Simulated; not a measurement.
# NiF6Pt, r2SCAN: a self-consistent calculation at fixed positions

Program: an electronic-structure code (development build), plane waves with its own PAW datasets. The cell matches entry 1536617 of the Crystallography Open Database, at 0.984 times its volume per atom.

## Input

Lengths are in Å, energies in eV and positions fractional. Keys for the starting density, mixing and convergence are left out.

```yaml
crystal:
  lattice:
    - [2.45204073, 1.41568795, 4.53602666]
    - [-2.45204073, 1.41568795, 4.53602666]
    - [0.0, -2.83137591, 4.53602666]
  atoms:
    - { symbol: Ni, position: [0.5, 0.5, 0.5] }
    - { symbol: F, position: [0.242, 0.627, 0.882] }
    - { symbol: F, position: [0.882, 0.242, 0.627] }
    - { symbol: F, position: [0.627, 0.882, 0.242] }
    - { symbol: F, position: [0.758, 0.373, 0.118] }
    - { symbol: F, position: [0.118, 0.758, 0.373] }
    - { symbol: F, position: [0.373, 0.118, 0.758] }
    - { symbol: Pt, position: [0.0, 0.0, 0.0] }
kpoints:
  mp_grid: { grid: [5, 5, 5], shift: [0.0, 0.0, 0.0] }
magnetization:
  spin_polarized: true
scf:
  occupations: { method: fermi_dirac }
hamiltonian:
  pseudopotentials: { kind: paw }
  xc: r2scan
basis:
  ecutwfc: 500
```

## Result

- Free energy: -23237.5118 eV per cell, -2904.6890 eV per atom (its zero depends on the PAW datasets)
- Energy extrapolated to zero smearing: -23237.5118 eV per cell
- Valence electrons: 78
- k-points at the start of the run: 23
- Spin: collinear
- Total spin moment of the cell: about 2.0 μB

Electrons near each atom are the smooth valence density's integral over a sphere (radii in Å: Ni 1.38, F 0.96, Pt 1.40). The spheres may overlap, only waves up to 11 Å⁻¹ are summed, and the values aren't ionic charges. The spin moments are the program's own, from other spheres that don't overlap.

| Atom | Electrons | Spin moment, μB |
|---|---|---|
| Ni 1 | 17.90 | 1.69 |
| F 2 | 6.80 | 0.03 |
| F 3 | 6.80 | 0.03 |
| F 4 | 6.80 | 0.03 |
| F 5 | 6.80 | 0.03 |
| F 6 | 6.80 | 0.03 |
| F 7 | 6.80 | 0.03 |
| Pt 8 | 18.01 | 0.04 |

Long-wave Fourier components of the smooth valence density, as its integral over the cell times exp(-iG·r), in electrons:

| h k l | d, Å | Re | Im |
|---|---|---|---|
| 1 1 1 | 4.536 | -1.37 | 0.00 |
| 0 0 1 | 4.054 | -0.81 | 0.00 |
| 0 1 0 | 4.054 | -0.81 | 0.00 |
| 1 0 0 | 4.054 | -0.81 | 0.00 |
| 1 1 0 | 3.603 | 31.1 | 0.00 |
| 0 1 1 | 3.603 | 31.1 | 0.00 |
| 1 0 1 | 3.603 | 31.1 | 0.00 |
| 1 1 2 | 2.655 | 18.0 | 0.00 |
| 1 2 1 | 2.655 | 18.0 | 0.00 |
| 2 1 1 | 2.655 | 18.0 | 0.00 |
| 1 0 -1 | 2.452 | 7.09 | 0.00 |
| 0 1 -1 | 2.452 | 7.09 | 0.00 |
| 1 -1 0 | 2.452 | 7.09 | 0.00 |
| 2 2 1 | 2.292 | -4.43 | 0.00 |

This state isn't known to be the ground state.
